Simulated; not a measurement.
# Mn2P2, PBE: a self-consistent calculation at fixed positions

Program: an electronic-structure code (development build), plane waves with its own PAW datasets. The cell is a known structure type with other elements put in, at an estimated volume. It was generated, and needn't be a real material.

## Input

Lengths are in Å, energies in eV and positions fractional. Keys for the starting density, mixing and convergence are left out.

```yaml
crystal:
  lattice:
    - [2.6952514, 2.6952514, 5.39050279]
    - [5.39050279, 2.6952514, 2.6952514]
    - [2.6952514, 5.39050279, 2.6952514]
  atoms:
    - { symbol: Mn, position: [0.0, 0.0, 0.0], spin: 4.5 }
    - { symbol: Mn, position: [0.5, 0.5, 0.5], spin: -4.5 }
    - { symbol: P, position: [0.125, 0.125, 0.125] }
    - { symbol: P, position: [0.625, 0.625, 0.625] }
kpoints:
  mp_grid: { grid: [6, 6, 6], shift: [0.5, 0.5, 0.5] }
magnetization:
  spin_polarized: true
scf:
  occupations: { method: fermi_dirac, width: 0.0447 }
hamiltonian:
  pseudopotentials: { kind: paw }
  xc: pbe
basis:
  ecutwfc: 420
```

## Result

- Free energy: -9308.9476 eV per cell, -2327.2369 eV per atom (its zero depends on the PAW datasets)
- Energy extrapolated to zero smearing: -9308.9367 eV per cell
- Valence electrons: 40
- k-points at the start of the run: 28
- Spin: collinear
- Total spin moment of the cell: about 0.0 μB

Electrons near each atom are the smooth valence density's integral over a sphere (radii in Å: Mn 1.40, P 1.39). The spheres may overlap, only waves up to 11 Å⁻¹ are summed, and the values aren't ionic charges. The spin moments are the program's own, from other spheres that don't overlap.

| Atom | Electrons | Spin moment, μB |
|---|---|---|
| Mn 1 | 14.48 | 2.92 |
| Mn 2 | 14.48 | -2.92 |
| P 3 | 4.72 | 0.10 |
| P 4 | 4.72 | -0.10 |

Long-wave Fourier components of the smooth valence density, as the integral over the cell of the density times exp(-iG·r), in electrons:

| h k l | d, Å | Re | Im |
|---|---|---|---|
| 2 2 2 | 3.112 | 21.1 | 3.84 |
| 0 1 1 | 3.112 | 21.1 | -3.87 |
| 1 0 1 | 3.112 | 21.1 | -3.87 |
| 1 1 0 | 3.112 | 21.1 | -3.87 |
| 1 1 2 | 2.695 | 16.6 | 0.02 |
| 1 2 1 | 2.695 | 16.6 | 0.02 |
| 2 1 1 | 2.695 | 16.6 | 0.02 |
| 2 3 3 | 1.906 | 14.6 | 0.00 |
| 3 2 3 | 1.906 | 14.6 | 0.00 |
| 3 3 2 | 1.906 | 14.6 | 0.00 |
| 0 1 -1 | 1.906 | 14.7 | 0.00 |
| 1 0 -1 | 1.906 | 14.7 | 0.00 |
| 1 -1 0 | 1.906 | 14.7 | 0.00 |
| 3 3 4 | 1.625 | 11.7 | 0.33 |

This state isn't known to be the ground state.
